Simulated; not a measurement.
# V2O2, r2SCAN +U: a self-consistent calculation at fixed positions

Program: an electronic-structure code (development build), plane waves with its own PAW datasets. The cell is a known structure type with other elements put in, at an estimated volume. It was generated, and needn't be a real material.

## Input

Lengths are in Å, energies in eV and positions fractional. Keys for the starting density, mixing and convergence are left out.

```yaml
crystal:
  lattice:
    - [4.43821626, 2.21910813, 2.21910813]
    - [2.21910813, 4.43821626, 2.21910813]
    - [2.21910813, 2.21910813, 4.43821626]
  atoms:
    - { symbol: V, position: [0.0, 0.0, 0.0], spin: 3.0 }
    - { symbol: V, position: [0.5, 0.5, 0.5], spin: -3.0 }
    - { symbol: O, position: [0.25, 0.25, 0.25] }
    - { symbol: O, position: [0.75, 0.75, 0.75] }
kpoints:
  mp_grid: { grid: [7, 7, 7], shift: [0.5, 0.5, 0.5] }
magnetization:
  spin_polarized: true
scf:
  occupations: { method: fermi_dirac }
hamiltonian:
  pseudopotentials: { kind: paw }
  xc: r2scan
  hubbard:
    projectors: all-electron-ortho-atomic
    sites: [{ species: V, l: d, u_eff: 2.88 }]
basis:
  ecutwfc: 500
```

## Result

- Free energy: -6972.7943 eV per cell, -1743.1986 eV per atom (its zero depends on the PAW datasets)
- Energy extrapolated to zero smearing: -6972.7943 eV per cell
- Valence electrons: 38
- k-points at the start of the run: 44
- Spin: collinear
- Total spin moment of the cell: about 0.0 μB

Electrons near each atom are the smooth valence density's integral over a sphere (radii in Å: V 1.40, O 0.95). The spheres may overlap, only waves up to 11 Å⁻¹ are summed, and the values aren't ionic charges. The spin moments are the program's own, from other spheres that don't overlap.

| Atom | Electrons | Spin moment, μB |
|---|---|---|
| V 1 | 12.11 | 2.34 |
| V 2 | 12.11 | -2.34 |
| O 3 | 5.76 | 0.00 |
| O 4 | 5.76 | 0.00 |

Long-wave Fourier components of the smooth valence density, as its integral over the cell times exp(-iG·r), in electrons:

| h k l | d, Å | Re | Im |
|---|---|---|---|
| 2 2 2 | 2.562 | 6.86 | 0.00 |
| 0 1 1 | 2.562 | 6.85 | 0.00 |
| 1 0 1 | 2.562 | 6.85 | 0.00 |
| 1 1 0 | 2.562 | 6.85 | 0.00 |
| 2 1 1 | 2.219 | 20.0 | 0.00 |
| 1 1 2 | 2.219 | 20.0 | 0.00 |
| 1 2 1 | 2.219 | 20.0 | 0.00 |
| 3 2 3 | 1.569 | 12.3 | 0.00 |
| 3 3 2 | 1.569 | 12.3 | 0.00 |
| 1 0 -1 | 1.569 | 12.3 | 0.00 |
| 1 -1 0 | 1.569 | 12.3 | 0.00 |
| 2 3 3 | 1.569 | 12.3 | 0.00 |
| 0 1 -1 | 1.569 | 12.3 | 0.00 |
| 3 2 1 | 1.338 | 3.31 | 0.00 |

This state isn't known to be the ground state.
